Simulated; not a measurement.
# Mg2Pb2Li4, PBEsol: a self-consistent calculation at fixed positions

Program: an electronic-structure code (development build), plane waves with its own PAW datasets. The cell is strained, with displaced atoms. It was generated, and needn't be a real material.

## Input

Lengths are in Å, energies in eV and positions fractional. Keys for the starting density, mixing and convergence are left out.

```yaml
crystal:
  lattice:
    - [-3.264682, -0.059434, 3.538926]
    - [3.224496, -0.004049, 3.49874]
    - [0.055385, 6.74593, -0.063484]
  atoms:
    - { symbol: Mg, position: [0.033656, 0.999233, 0.985974] }
    - { symbol: Mg, position: [0.513602, 0.565516, 0.508078] }
    - { symbol: Pb, position: [0.004451, 0.015425, 0.498103] }
    - { symbol: Pb, position: [0.470659, 0.521997, 0.017871] }
    - { symbol: Li, position: [0.998852, 0.491368, 0.255949] }
    - { symbol: Li, position: [0.504506, 0.029546, 0.740036] }
    - { symbol: Li, position: [0.013992, 0.506699, 0.751765] }
    - { symbol: Li, position: [0.496895, 0.966449, 0.231354] }
kpoints:
  mp_grid: { grid: [4, 4, 3], shift: [0.5, 0.5, 0.0] }
magnetization:
  spin_polarized: false
scf:
  occupations: { method: fermi_dirac }
  lower_state_search: "off"
hamiltonian:
  pseudopotentials: { kind: paw }
  xc: pbesol
basis:
  ecutwfc: 420
```

## Result

- Free energy: -28147.9770 eV per cell, -3518.4971 eV per atom (its zero depends on the PAW datasets)
- Energy extrapolated to zero smearing: -28147.9535 eV per cell
- Valence electrons: 60
- k-points at the start of the run: 24
- Spin: not polarised

Electrons near each atom are the smooth valence density's integral over a sphere (radii in Å: Mg 1.40, Pb 1.40, Li 1.40). The spheres may overlap, only waves up to 11 Å⁻¹ are summed, and the values aren't ionic charges.

| Atom | Electrons |
|---|---|
| Mg 1 | 8.85 |
| Mg 2 | 8.85 |
| Pb 3 | 12.15 |
| Pb 4 | 12.17 |
| Li 5 | 2.75 |
| Li 6 | 2.73 |
| Li 7 | 2.74 |
| Li 8 | 2.83 |

Long-wave Fourier components of the smooth valence density, as the integral over the cell of the density times exp(-iG·r), in electrons:

| h k l | d, Å | Re | Im |
|---|---|---|---|
| 0 0 1 | 6.744 | -0.02 | -0.24 |
| 1 0 0 | 4.798 | 0.01 | -3.50 |
| 0 1 0 | 4.742 | 0.66 | 3.87 |
| 1 0 -1 | 3.956 | -3.62 | -5.04 |
| 0 1 -1 | 3.880 | -4.18 | -2.10 |
| 0 1 1 | 3.879 | -2.95 | 0.47 |
| 1 0 1 | 3.865 | -3.37 | -2.59 |
| 1 1 0 | 3.518 | 23.4 | -5.77 |
| 0 0 2 | 3.372 | 23.5 | -1.63 |
| 1 -1 0 | 3.244 | 22.1 | 4.14 |
| 1 1 -1 | 3.143 | 1.55 | 3.27 |
| 1 1 1 | 3.096 | -0.23 | 3.17 |
| 1 -1 -1 | 2.943 | -1.19 | -1.95 |
| 1 -1 1 | 2.905 | 0.66 | -1.85 |

This state isn't known to be the ground state.
